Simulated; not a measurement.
# Sr2NBr, a composed functional with spin-orbit coupling: a self-consistent calculation at fixed positions

Program: an electronic-structure code (development build), plane waves with its own PAW datasets. The cell is strained, with displaced atoms. It was generated, and needn't be a real material.

## Input

Lengths are in Å, energies in eV and positions fractional. Keys for the starting density, mixing and convergence are left out.

```yaml
crystal:
  lattice:
    - [3.930048, -0.025145, 0.002049]
    - [-1.9868, 3.457671, 0.021415]
    - [0.018311, -2.248764, 7.225005]
  atoms:
    - { symbol: Sr, position: [0.064983, 0.327982, 0.659439] }
    - { symbol: Sr, position: [0.798035, 0.529162, 0.285603] }
    - { symbol: "N", position: [0.537096, 0.984547, 0.494156] }
    - { symbol: Br, position: [0.021697, 0.015399, 0.988517] }
kpoints:
  mp_grid: { grid: [3, 3, 2], shift: [0, 0, 0] }
magnetization:
  noncollinear: true
  spin_orbit: true
scf:
  occupations: { method: methfessel_paxton, width: 0.0612 }
hamiltonian:
  pseudopotentials: { kind: paw_fr }
  xc:
    exchange: pbe
    correlation: pbe
    exx: { coeff: 0.31, omega: 0.26 }
basis:
  ecutwfc: 420
```

## Result

The hybrid ran on the mesh above. Its free energy and density were then corrected to a 5×6×3 mesh, by adding the change that a PBE run showed between the two meshes.

- Free energy: -10264.7100 eV per cell, -2566.1775 eV per atom (its zero depends on the PAW datasets)
- Valence electrons: 32
- k-points at the start of the run: 10
- Spin: spinor wavefunctions, with every site's spin moment under 0.01 μB

Electrons near each atom are the smooth valence density's integral over a sphere (radii in Å: Sr 1.40, N 1.02, Br 1.40). The spheres may overlap, only waves up to 11 Å⁻¹ are summed, and the values aren't ionic charges.

| Atom | Electrons |
|---|---|
| Sr 1 | 8.44 |
| Sr 2 | 8.07 |
| N 3 | 4.81 |
| Br 4 | 6.19 |

Long-wave Fourier components of the smooth valence density, as the integral over the cell of the density times exp(-iG·r), in electrons:

| h k l | d, Å | Re | Im |
|---|---|---|---|
| 0 0 1 | 7.239 | -5.38 | -0.83 |
| 0 0 2 | 3.620 | 0.53 | -1.84 |
| 0 1 -1 | 3.395 | -2.93 | -1.45 |
| 1 -1 0 | 3.393 | -1.31 | 1.29 |
| 1 0 0 | 3.358 | 5.92 | 3.29 |
| 0 1 0 | 3.296 | -0.30 | -3.61 |
| 1 -1 1 | 3.268 | -1.89 | -2.39 |
| 1 0 -1 | 3.233 | -2.37 | -4.13 |
| 1 -1 -1 | 2.909 | 14.5 | -3.25 |
| 0 1 -2 | 2.892 | 15.0 | 0.33 |
| 1 0 1 | 2.888 | 9.41 | 1.30 |
| 0 1 1 | 2.716 | 4.90 | 3.54 |
| 1 -1 2 | 2.686 | 5.15 | 2.99 |
| 1 0 -2 | 2.665 | -0.38 | 0.44 |

This state isn't known to be the ground state.
